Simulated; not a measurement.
# VRu, PBE0: a self-consistent calculation at fixed positions

Program: an electronic-structure code (development build), plane waves with its own PAW datasets. The cell is a known structure type with other elements put in, then strained and with its atoms displaced. It was generated, and needn't be a real material.

## Input

Lengths are in Å, energies in eV and positions fractional. Keys for the starting density, mixing and convergence are left out.

```yaml
crystal:
  lattice:
    - [3.049843, 0.025055, -0.004934]
    - [0.025055, 3.061729, -0.009598]
    - [-0.004934, -0.009598, 3.045916]
  atoms:
    - { symbol: V, position: [0.536559, 0.457205, 0.518089] }
    - { symbol: Ru, position: [0.976148, 0.056548, 0.996219] }
kpoints:
  mp_grid: { grid: [4, 4, 4], shift: [0, 0, 0] }
magnetization:
  spin_polarized: false
scf:
  occupations: { method: fermi_dirac }
hamiltonian:
  pseudopotentials: { kind: paw }
  xc: pbe0
basis:
  ecutwfc: 420
```

## Result

The hybrid ran on the mesh above. Its free energy and density were then corrected to a 6×6×6 mesh, by adding the change that a PBE run showed between the two meshes.

- Free energy: -8791.3052 eV per cell, -4395.6526 eV per atom (its zero depends on the PAW datasets)
- Valence electrons: 29
- k-points at the start of the run: 36
- Spin: not polarised

Electrons near each atom are the smooth valence density's integral over a sphere (radii in Å: V 1.40, Ru 1.40). The spheres may overlap, only waves up to 11 Å⁻¹ are summed, and the values aren't ionic charges.

| Atom | Electrons |
|---|---|
| V 1 | 12.54 |
| Ru 2 | 15.38 |

Long-wave Fourier components of the smooth valence density, as its integral over the cell times exp(-iG·r), in electrons:

| h k l | d, Å | Re | Im |
|---|---|---|---|
| 0 1 0 | 3.061 | 1.08 | -5.72 |
| 1 0 0 | 3.050 | 1.51 | 3.42 |
| 0 0 1 | 3.046 | 1.45 | 1.20 |
| 1 1 0 | 2.178 | 12.6 | -1.09 |
| 0 1 -1 | 2.166 | 11.7 | -0.11 |
| 1 0 -1 | 2.159 | 12.5 | 0.10 |
| 0 1 1 | 2.152 | 12.1 | -1.14 |
| 1 0 1 | 2.152 | 12.0 | -0.94 |
| 1 -1 0 | 2.143 | 10.9 | 0.19 |
| 1 1 -1 | 1.778 | -0.33 | -1.77 |
| 1 1 1 | 1.766 | -0.35 | -0.46 |
| 1 -1 1 | 1.754 | -0.04 | 4.97 |
| 1 -1 -1 | 1.751 | -0.47 | 3.83 |
| 0 2 0 | 1.531 | 5.68 | -0.15 |

This state isn't known to be the ground state.
